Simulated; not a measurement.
# I2O2Br2, PBE: a self-consistent calculation at fixed positions

Program: an electronic-structure code (development build), plane waves with its own PAW datasets. The cell is strained, with displaced atoms. It was generated, and needn't be a real material.

## Input

Lengths are in Å, energies in eV and positions fractional. Keys for the starting density, mixing and convergence are left out.

```yaml
crystal:
  lattice:
    - [4.114366, -0.11097, 0.128824]
    - [-0.098966, 3.542837, 0.105842]
    - [0.275179, 0.253511, 8.352095]
  atoms:
    - { symbol: I, position: [0.041875, 0.532157, 0.082535] }
    - { symbol: I, position: [0.474114, 0.07053, 0.866576] }
    - { symbol: O, position: [0.044538, 0.997502, 0.997537] }
    - { symbol: O, position: [0.486685, 0.550614, 0.017616] }
    - { symbol: Br, position: [0.993074, 0.988061, 0.31266] }
    - { symbol: Br, position: [0.515264, 0.453657, 0.678065] }
kpoints:
  mp_grid: { grid: [5, 5, 2], shift: [0.5, 0.0, 0.0] }
magnetization:
  spin_polarized: false
scf:
  occupations: { method: gaussian, width: 0.1151 }
  lower_state_search: "off"
hamiltonian:
  pseudopotentials: { kind: paw }
  xc: pbe
basis:
  ecutwfc: 420
```

## Result

- Free energy: -21710.0506 eV per cell, -3618.3418 eV per atom (its zero depends on the PAW datasets)
- Energy extrapolated to zero smearing: -21710.0398 eV per cell
- Valence electrons: 60
- k-points at the start of the run: 26
- Spin: not polarised

Electrons near each atom are the smooth valence density's integral over a sphere (radii in Å: I 1.40, O 0.95, Br 1.40). The spheres may overlap, only waves up to 11 Å⁻¹ are summed, and the values aren't ionic charges.

| Atom | Electrons |
|---|---|
| I 1 | 16.16 |
| I 2 | 15.97 |
| O 3 | 6.07 |
| O 4 | 5.87 |
| Br 5 | 6.22 |
| Br 6 | 6.76 |

Long-wave Fourier components of the smooth valence density, as its integral over the cell times exp(-iG·r), in electrons:

| h k l | d, Å | Re | Im |
|---|---|---|---|
| 0 0 1 | 8.327 | 30.3 | 3.11 |
| 0 0 2 | 4.164 | 9.21 | 0.63 |
| 1 0 0 | 4.103 | -0.39 | -6.39 |
| 1 0 1 | 3.782 | 1.79 | -26.8 |
| 1 0 -1 | 3.587 | 2.27 | 14.4 |
| 0 1 0 | 3.534 | -0.32 | -1.79 |
| 0 1 1 | 3.329 | 3.49 | 7.77 |
| 0 1 -1 | 3.182 | -7.73 | -6.54 |
| 1 0 2 | 3.025 | 5.19 | -15.8 |
| 1 0 -2 | 2.829 | 6.01 | 9.69 |
| 0 1 2 | 2.782 | -0.40 | 23.9 |
| 0 0 3 | 2.776 | 5.32 | -4.54 |
| 1 -1 0 | 2.757 | -4.56 | -5.35 |
| 1 -1 -1 | 2.621 | -11.6 | -0.48 |

This state isn't known to be the ground state.
